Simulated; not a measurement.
# S8CuFeCr4, PBE: a self-consistent calculation at fixed positions

Program: an electronic-structure code (development build), plane waves with its own PAW datasets. The cell matches entry 1521718 of the Crystallography Open Database, at 0.978 times its volume per atom.

## Input

Lengths are in Å, energies in eV and positions fractional. Keys for the starting density, mixing and convergence are left out.

```yaml
crystal:
  lattice:
    - [0.0, 4.917607, 4.917607]
    - [4.917607, 0.0, 4.917607]
    - [4.917607, 4.917607, 0.0]
  atoms:
    - { symbol: S, position: [0.6148, 0.6148, 0.6148] }
    - { symbol: S, position: [0.1556, 0.6148, 0.6148] }
    - { symbol: S, position: [0.6148, 0.6148, 0.1556] }
    - { symbol: S, position: [0.6148, 0.1556, 0.6148] }
    - { symbol: S, position: [0.1317, 0.1317, 0.1317] }
    - { symbol: S, position: [0.6049, 0.1317, 0.1317] }
    - { symbol: S, position: [0.1317, 0.1317, 0.6049] }
    - { symbol: S, position: [0.1317, 0.6049, 0.1317] }
    - { symbol: Cu, position: [0.75, 0.75, 0.75] }
    - { symbol: Fe, position: [0.0, 0.0, 0.0] }
    - { symbol: Cr, position: [0.3749, 0.3749, 0.3749] }
    - { symbol: Cr, position: [0.8753, 0.3749, 0.3749] }
    - { symbol: Cr, position: [0.3749, 0.3749, 0.8753] }
    - { symbol: Cr, position: [0.3749, 0.8753, 0.3749] }
kpoints:
  mp_grid: { grid: [3, 3, 3], shift: [0.0, 0.0, 0.0] }
magnetization:
  spin_polarized: false
scf:
  occupations: { method: fermi_dirac }
  lower_state_search: "off"
hamiltonian:
  pseudopotentials: { kind: paw }
  xc: pbe
basis:
  ecutwfc: 420
```

## Result

- Free energy: -31838.3132 eV per cell, -2274.1652 eV per atom (its zero depends on the PAW datasets)
- Energy extrapolated to zero smearing: -31837.9599 eV per cell
- Valence electrons: 139
- k-points at the start of the run: 4
- Spin: not polarised

Electrons near each atom are the smooth valence density's integral over a sphere (radii in Å: S 1.32, Cu 1.40, Fe 1.40, Cr 1.40). The spheres may overlap, only waves up to 11 Å⁻¹ are summed, and the values aren't ionic charges.

| Atom | Electrons |
|---|---|
| S 1 | 5.45 |
| S 2 | 5.45 |
| S 3 | 5.45 |
| S 4 | 5.45 |
| S 5 | 5.46 |
| S 6 | 5.46 |
| S 7 | 5.46 |
| S 8 | 5.46 |
| Cu 9 | 18.69 |
| Fe 10 | 15.91 |
| Cr 11 | 13.55 |
| Cr 12 | 13.55 |
| Cr 13 | 13.55 |
| Cr 14 | 13.55 |

Long-wave Fourier components of the smooth valence density, as its integral over the cell times exp(-iG·r), in electrons:

| h k l | d, Å | Re | Im |
|---|---|---|---|
| 0 0 1 | 5.678 | -5.12 | -2.02 |
| 0 1 0 | 5.678 | -5.12 | -2.02 |
| 1 0 0 | 5.678 | -5.12 | -2.02 |
| 1 1 1 | 5.678 | -5.12 | 2.02 |
| 0 1 1 | 4.918 | -2.36 | 0.00 |
| 1 0 1 | 4.918 | -2.36 | 0.00 |
| 1 1 0 | 4.918 | -2.36 | 0.00 |
| 0 1 -1 | 3.477 | 27.9 | 0.00 |
| 1 0 -1 | 3.477 | 27.9 | 0.00 |
| 1 1 2 | 3.477 | 27.9 | 0.00 |
| 1 2 1 | 3.477 | 27.9 | 0.00 |
| 1 -1 0 | 3.477 | 27.9 | 0.00 |
| 2 1 1 | 3.477 | 27.9 | 0.00 |
| 0 1 2 | 2.965 | 24.0 | -27.3 |

This state isn't known to be the ground state.
